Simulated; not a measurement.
# Sn4Nd4Ir4, PBE: a self-consistent calculation at fixed positions

Program: an electronic-structure code (development build), plane waves with its own PAW datasets. The cell is a known structure type with other elements put in, then strained and with its atoms displaced. It was generated, and needn't be a real material.

## Input

Lengths are in Å, energies in eV and positions fractional. Keys for the starting density, mixing and convergence are left out.

```yaml
crystal:
  lattice:
    - [7.487637, -0.119327, -0.231155]
    - [-0.073551, 4.539069, 0.01637]
    - [-0.243777, 0.028008, 7.913102]
  atoms:
    - { symbol: Sn, position: [0.308724, 0.232845, 0.390804] }
    - { symbol: Sn, position: [0.188096, 0.725538, 0.908327] }
    - { symbol: Sn, position: [0.783807, 0.204659, 0.0908] }
    - { symbol: Sn, position: [0.663122, 0.700252, 0.563216] }
    - { symbol: Nd, position: [0.005599, 0.209496, 0.737488] }
    - { symbol: Nd, position: [0.526297, 0.73277, 0.196379] }
    - { symbol: Nd, position: [0.471257, 0.235221, 0.793255] }
    - { symbol: Nd, position: [0.99091, 0.704532, 0.308877] }
    - { symbol: Ir, position: [0.197938, 0.300556, 0.122082] }
    - { symbol: Ir, position: [0.288646, 0.683309, 0.619778] }
    - { symbol: Ir, position: [0.68381, 0.175929, 0.385437] }
    - { symbol: Ir, position: [0.778831, 0.776282, 0.873581] }
kpoints:
  mp_grid: { grid: [3, 4, 3], shift: [0.0, 0.5, 0.5] }
magnetization:
  spin_polarized: false
scf:
  occupations: { method: fermi_dirac }
  lower_state_search: "off"
hamiltonian:
  pseudopotentials: { kind: paw }
  xc: pbe
basis:
  ecutwfc: 420
```

## Result

- Free energy: -101161.3542 eV per cell, -8430.1129 eV per atom (its zero depends on the PAW datasets)
- Energy extrapolated to zero smearing: -101160.2668 eV per cell
- Valence electrons: 180
- k-points at the start of the run: 18
- Spin: not polarised

Electrons near each atom are the smooth valence density's integral over a sphere (radii in Å: Sn 1.40, Nd 1.40, Ir 1.40). The spheres may overlap, only waves up to 11 Å⁻¹ are summed, and the values aren't ionic charges.

| Atom | Electrons |
|---|---|
| Sn 1 | 12.70 |
| Sn 2 | 12.64 |
| Sn 3 | 12.57 |
| Sn 4 | 12.55 |
| Nd 5 | 11.62 |
| Nd 6 | 11.69 |
| Nd 7 | 11.61 |
| Nd 8 | 11.55 |
| Ir 9 | 16.20 |
| Ir 10 | 16.06 |
| Ir 11 | 16.14 |
| Ir 12 | 15.97 |

Long-wave Fourier components of the smooth valence density, as its integral over the cell times exp(-iG·r), in electrons:

| h k l | d, Å | Re | Im |
|---|---|---|---|
| 0 0 1 | 7.902 | 0.83 | -1.37 |
| 1 0 0 | 7.474 | -5.56 | -0.54 |
| 1 0 -1 | 5.604 | 11.1 | -2.03 |
| 1 0 1 | 5.271 | 19.8 | 2.06 |
| 0 1 0 | 4.537 | -2.63 | 0.49 |
| 0 0 2 | 3.951 | -9.76 | 6.23 |
| 0 1 1 | 3.944 | -18.0 | -3.56 |
| 1 -1 0 | 3.934 | 3.89 | 15.3 |
| 0 1 -1 | 3.925 | 21.6 | -1.53 |
| 1 1 0 | 3.825 | -5.45 | 15.9 |
| 2 0 0 | 3.737 | -34.6 | -10.7 |
| 1 0 -2 | 3.585 | 9.27 | 1.27 |
| 1 -1 -1 | 3.576 | 1.60 | 1.54 |
| 1 1 -1 | 3.479 | -5.89 | -7.26 |

This state isn't known to be the ground state.
